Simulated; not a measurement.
# F2As2Se4, a composed functional: a self-consistent calculation at fixed positions

Program: an electronic-structure code (development build), plane waves with its own PAW datasets. The cell is a known structure type with other elements put in, at an estimated volume. It was generated, and needn't be a real material.

## Input

Lengths are in Å, energies in eV and positions fractional. Keys for the starting density, mixing and convergence are left out.

```yaml
crystal:
  lattice:
    - [5.5561, 0.0, 0.0]
    - [-0.147773, 5.583737, 0.0]
    - [-0.081078, -0.267158, 5.575469]
  atoms:
    - { symbol: F, position: [0.28051, 0.71827, 0.05509] }
    - { symbol: F, position: [0.71949, 0.28173, 0.94491] }
    - { symbol: As, position: [0.19532, 0.25035, 0.46241] }
    - { symbol: As, position: [0.80468, 0.74965, 0.53759] }
    - { symbol: Se, position: [0.2405, 0.73007, 0.50507] }
    - { symbol: Se, position: [0.7595, 0.26993, 0.49493] }
    - { symbol: Se, position: [0.25594, 0.26957, 0.03252] }
    - { symbol: Se, position: [0.74406, 0.73043, 0.96748] }
kpoints:
  mp_grid: { grid: [3, 3, 3], shift: [0.0, 0.5, 0.5] }
magnetization:
  spin_polarized: false
scf:
  occupations: { method: gaussian, width: 0.023 }
  lower_state_search: "off"
hamiltonian:
  pseudopotentials: { kind: paw }
  xc: { exchange: r2scan, correlation: pbesol }
basis:
  ecutwfc: 500
```

## Result

- Free energy: -33291.5079 eV per cell, -4161.4385 eV per atom (its zero depends on the PAW datasets)
- Energy extrapolated to zero smearing: -33291.5067 eV per cell
- Valence electrons: 108
- k-points at the start of the run: 14
- Spin: not polarised

Electrons near each atom are the smooth valence density's integral over a sphere (radii in Å: F 0.96, As 1.40, Se 1.40). The spheres may overlap, only waves up to 11 Å⁻¹ are summed, and the values aren't ionic charges.

| Atom | Electrons |
|---|---|
| F 1 | 6.58 |
| F 2 | 6.58 |
| As 3 | 13.87 |
| As 4 | 13.87 |
| Se 5 | 14.86 |
| Se 6 | 14.86 |
| Se 7 | 14.64 |
| Se 8 | 14.64 |

Long-wave Fourier components of the smooth valence density, as its integral over the cell times exp(-iG·r), in electrons:

| h k l | d, Å | Re | Im |
|---|---|---|---|
| 0 1 0 | 5.577 | -9.56 | 0.00 |
| 0 0 1 | 5.575 | -13.3 | 0.00 |
| 1 0 0 | 5.553 | 6.88 | 0.00 |
| 0 1 -1 | 4.041 | 5.21 | 0.00 |
| 1 -1 0 | 3.990 | 10.1 | 0.00 |
| 1 0 -1 | 3.966 | 1.30 | 0.00 |
| 1 0 1 | 3.904 | -25.4 | 0.00 |
| 1 1 0 | 3.883 | -9.31 | 0.00 |
| 0 1 1 | 3.852 | -9.18 | 0.00 |
| 1 -1 1 | 3.280 | 19.2 | 0.00 |
| 1 1 -1 | 3.255 | -13.3 | 0.00 |
| 1 -1 -1 | 3.210 | 12.1 | 0.00 |
| 1 1 1 | 3.122 | -14.8 | 0.00 |
| 0 2 0 | 2.789 | -68.7 | 0.00 |

This state isn't known to be the ground state.
